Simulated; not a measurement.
# Cu4S2O10, PBE: a self-consistent calculation at fixed positions

Program: an electronic-structure code (development build), plane waves with its own PAW datasets. The cell is a slab in vacuum. It was generated, and needn't be a real material.

## Input

Lengths are in Å, energies in eV and positions fractional. Keys for the starting density, mixing and convergence are left out.

```yaml
crystal:
  lattice:
    - [5.517275, 0.0, 0.0]
    - [1.206587, 6.935477, 0.0]
    - [0.0, 0.0, 20.99398728]
  atoms:
    - { symbol: Cu, position: [0.385642, 0.734612, 0.58228808], spin: 1.0 }
    - { symbol: Cu, position: [0.664258, 0.88437, 0.4692656], spin: 1.0 }
    - { symbol: Cu, position: [0.169424, 0.713427, 0.43732071], spin: 1.0 }
    - { symbol: Cu, position: [0.152366, 0.053718, 0.50282145], spin: 1.0 }
    - { symbol: S, position: [0.891079, 0.478277, 0.53619553], spin: 0.0 }
    - { symbol: S, position: [0.432138, 0.290208, 0.40487783], spin: 0.0 }
    - { symbol: O, position: [0.070423, 0.509805, 0.57727479], spin: 0.0 }
    - { symbol: O, position: [0.688293, 0.942681, 0.58724425], spin: 0.0 }
    - { symbol: O, position: [0.376669, 0.481745, 0.43353254], spin: 0.0 }
    - { symbol: O, position: [0.935241, 0.29847, 0.50771285], spin: 0.0 }
    - { symbol: O, position: [0.367703, 0.825913, 0.49981265], spin: 0.0 }
    - { symbol: O, position: [0.958566, 0.946517, 0.44063527], spin: 0.0 }
    - { symbol: O, position: [0.652311, 0.497711, 0.56786252], spin: 0.0 }
    - { symbol: O, position: [0.452159, 0.150481, 0.45872851], spin: 0.0 }
    - { symbol: O, position: [0.113895, 0.952482, 0.59512217], spin: 0.0 }
    - { symbol: O, position: [0.869856, 0.623974, 0.48247509], spin: 0.0 }
kpoints:
  mp_grid: { grid: [4, 3, 1], shift: [0.5, 0.0, 0.0] }
magnetization:
  spin_polarized: true
scf:
  occupations: { method: fermi_dirac }
hamiltonian:
  pseudopotentials: { kind: paw }
  xc: pbe
efield:
  axis: 3
  dipole_correction: true
basis:
  ecutwfc: 420
```

## Result

- Free energy: -33959.5398 eV per cell, -2122.4712 eV per atom (its zero depends on the PAW datasets)
- Energy extrapolated to zero smearing: -33959.3900 eV per cell
- Valence electrons: 148
- k-points at the start of the run: 6
- Spin: collinear
- Total spin moment of the cell: about 4.6 μB

Electrons near each atom are the smooth valence density's integral over a sphere (radii in Å: Cu 1.40, S 1.32, O 0.95). The spheres may overlap, only waves up to 11 Å⁻¹ are summed, and the values aren't ionic charges. The spin moments are the program's own, from other spheres that don't overlap.

| Atom | Electrons | Spin moment, μB |
|---|---|---|
| Cu 1 | 18.63 | 0.48 |
| Cu 2 | 19.09 | 0.39 |
| Cu 3 | 19.23 | -0.05 |
| Cu 4 | 19.22 | 0.55 |
| S 5 | 11.29 | 0.00 |
| S 6 | 7.49 | 0.01 |
| O 7 | 6.10 | 0.01 |
| O 8 | 5.15 | 1.42 |
| O 9 | 5.95 | 0.01 |
| O 10 | 6.12 | 0.03 |
| O 11 | 5.74 | 0.25 |
| O 12 | 5.65 | 0.18 |
| O 13 | 5.96 | 0.03 |
| O 14 | 5.89 | 0.03 |
| O 15 | 5.33 | 0.90 |
| O 16 | 5.95 | 0.03 |

Long-wave Fourier components of the smooth valence density, as its integral over the cell times exp(-iG·r), in electrons:

| h k l | d, Å | Re | Im |
|---|---|---|---|
| 0 0 1 | 20.994 | -137 | 2.17 |
| 0 0 2 | 10.497 | 108 | -1.86 |
| 0 0 3 | 6.998 | -68.2 | -2.45 |
| 0 1 0 | 6.936 | 17.6 | 39.6 |
| 0 1 1 | 6.585 | -21.9 | -37.2 |
| 0 1 -1 | 6.585 | -13.3 | -34.6 |
| 0 1 2 | 5.787 | 23.3 | 29.3 |
| 0 1 -2 | 5.787 | 12.2 | 22.2 |
| 1 0 0 | 5.436 | 1.26 | -22.8 |
| 1 0 1 | 5.262 | -3.63 | 18.5 |
| 1 0 -1 | 5.262 | -1.19 | 21.8 |
| 0 0 4 | 5.248 | 29.0 | 10.6 |
| 0 1 3 | 4.926 | -20.6 | -18.3 |
| 0 1 -3 | 4.926 | -16.0 | -4.25 |

This state isn't known to be the ground state.
